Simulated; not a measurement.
# WSr2O6Co, r2SCAN +U: a self-consistent calculation at fixed positions

Program: an electronic-structure code (development build), plane waves with its own PAW datasets. The cell is strained, with displaced atoms. It was generated, and needn't be a real material.

## Input

Lengths are in Å, energies in eV and positions fractional. Keys for the starting density, mixing and convergence are left out.

```yaml
crystal:
  lattice:
    - [-0.046108, 3.877958, 3.872879]
    - [3.859621, 0.001721, 3.825049]
    - [3.849876, 3.820383, 0.011467]
  atoms:
    - { symbol: W, position: [0.001348, 0.006604, 0.978751] }
    - { symbol: Sr, position: [0.253139, 0.294952, 0.223416] }
    - { symbol: Sr, position: [0.750285, 0.752979, 0.74088] }
    - { symbol: O, position: [0.773077, 0.254755, 0.240202] }
    - { symbol: O, position: [0.244131, 0.758211, 0.258363] }
    - { symbol: O, position: [0.254098, 0.750661, 0.764546] }
    - { symbol: O, position: [0.760745, 0.242142, 0.764096] }
    - { symbol: O, position: [0.255361, 0.278812, 0.712955] }
    - { symbol: O, position: [0.748836, 0.778606, 0.220434] }
    - { symbol: Co, position: [0.512381, 0.503472, 0.471526] }
kpoints:
  mp_grid: { grid: [4, 4, 4], shift: [0.0, 0.5, 0.0] }
magnetization:
  spin_polarized: false
scf:
  occupations: { method: cold, width: 0.1324 }
  lower_state_search: "off"
hamiltonian:
  pseudopotentials: { kind: paw }
  xc: r2scan
  hubbard:
    projectors: all-electron-ortho-atomic
    sites: [{ species: Co, l: d, u: 5.06, j: 0.47 }]
basis:
  ecutwfc: 500
```

## Result

- Free energy: -26056.6863 eV per cell, -2605.6686 eV per atom (its zero depends on the PAW datasets)
- Energy extrapolated to zero smearing: -26056.6836 eV per cell
- Valence electrons: 87
- k-points at the start of the run: 32
- Spin: not polarised

Electrons near each atom are the smooth valence density's integral over a sphere (radii in Å: W 1.40, Sr 1.40, O 0.95, Co 1.39). The spheres may overlap, only waves up to 11 Å⁻¹ are summed, and the values aren't ionic charges.

| Atom | Electrons |
|---|---|
| W 1 | 13.94 |
| Sr 2 | 8.10 |
| Sr 3 | 8.06 |
| O 4 | 5.82 |
| O 5 | 5.81 |
| O 6 | 5.86 |
| O 7 | 5.92 |
| O 8 | 5.81 |
| O 9 | 5.86 |
| Co 10 | 17.67 |

Eigenvalues of the Hubbard occupation matrices (for one spin):

- Co 10 3d: 0.22 0.52 0.99 0.99 0.99

Long-wave Fourier components of the smooth valence density, as the integral over the cell of the density times exp(-iG·r), in electrons:

| h k l | d, Å | Re | Im |
|---|---|---|---|
| 1 0 0 | 4.511 | -3.65 | 0.91 |
| 1 1 1 | 4.440 | -3.18 | -0.54 |
| 0 1 0 | 4.437 | -5.95 | 0.16 |
| 0 0 1 | 4.422 | -2.98 | -1.34 |
| 0 1 1 | 3.877 | 20.9 | 3.34 |
| 1 0 1 | 3.848 | 20.8 | 3.14 |
| 1 1 0 | 3.843 | 21.4 | 0.85 |
| 1 -1 0 | 2.751 | 17.9 | 2.83 |
| 1 0 -1 | 2.742 | 17.8 | -1.99 |
| 2 1 1 | 2.740 | 17.9 | -0.84 |
| 1 2 1 | 2.717 | 17.7 | 1.18 |
| 1 1 2 | 2.712 | 17.3 | 9.29 |
| 0 1 -1 | 2.698 | 17.7 | -2.91 |
| 1 -1 -1 | 2.353 | -6.45 | 2.11 |

This state isn't known to be the ground state. Spin polarisation was switched off, and a magnetic state may lie much lower.
